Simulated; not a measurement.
# Si2DyIr2, a composed functional: a self-consistent calculation at fixed positions

Program: an electronic-structure code (development build), plane waves with its own PAW datasets. The cell matches entry 1541047 of the Crystallography Open Database, at 1.015 times its volume per atom.

## Input

Lengths are in Å, energies in eV and positions fractional. Keys for the starting density, mixing and convergence are left out.

```yaml
crystal:
  lattice:
    - [-2.03254156, 2.03254156, 4.97809375]
    - [2.03254156, -2.03254156, 4.97809375]
    - [2.03254156, 2.03254156, -4.97809375]
  atoms:
    - { symbol: Si, position: [0.375, 0.375, 0.0] }
    - { symbol: Si, position: [0.625, 0.625, 0.0] }
    - { symbol: Dy, position: [0.0, 0.0, 0.0] }
    - { symbol: Ir, position: [0.75, 0.25, 0.5] }
    - { symbol: Ir, position: [0.25, 0.75, 0.5] }
kpoints:
  mp_grid: { grid: [5, 5, 6], shift: [0.0, 0.0, 0.5] }
magnetization:
  spin_polarized: false
scf:
  occupations: { method: gaussian, width: 0.0191 }
  lower_state_search: "off"
hamiltonian:
  pseudopotentials: { kind: paw }
  xc: { exchange: rpw86, correlation: pbe }
basis:
  ecutwfc: 420
```

## Result

- Free energy: -35991.2487 eV per cell, -7198.2497 eV per atom (its zero depends on the PAW datasets)
- Energy extrapolated to zero smearing: -35991.2450 eV per cell
- Valence electrons: 62
- k-points at the start of the run: 45
- Spin: not polarised

Electrons near each atom are the smooth valence density's integral over a sphere (radii in Å: Si 1.40, Dy 1.40, Ir 1.40). The spheres may overlap, only waves up to 11 Å⁻¹ are summed, and the values aren't ionic charges.

| Atom | Electrons |
|---|---|
| Si 1 | 4.12 |
| Si 2 | 4.12 |
| Dy 3 | 17.92 |
| Ir 4 | 16.30 |
| Ir 5 | 16.30 |

Long-wave Fourier components of the smooth valence density, as its integral over the cell times exp(-iG·r), in electrons:

| h k l | d, Å | Re | Im |
|---|---|---|---|
| 1 1 -1 | 4.978 | -11.2 | 0.00 |
| 1 0 -1 | 3.764 | 12.0 | 0.00 |
| 0 1 0 | 3.764 | 12.0 | 0.00 |
| 0 1 -1 | 3.764 | 12.0 | 0.00 |
| 1 0 0 | 3.764 | 12.0 | 0.00 |
| 0 0 1 | 2.874 | -4.89 | 0.00 |
| 1 -1 0 | 2.874 | -4.90 | 0.00 |
| 1 2 -2 | 2.571 | 12.1 | 0.00 |
| 1 2 -1 | 2.571 | 12.1 | 0.00 |
| 2 1 -2 | 2.571 | 12.1 | 0.00 |
| 2 1 -1 | 2.571 | 12.1 | 0.00 |
| 0 2 -1 | 2.489 | 26.9 | 0.00 |
| 1 1 0 | 2.489 | 26.9 | 0.00 |
| 1 1 -2 | 2.489 | 26.9 | 0.00 |

A later search on this cell and these settings reached a state 15 meV per atom lower, so the state above isn't the ground state.
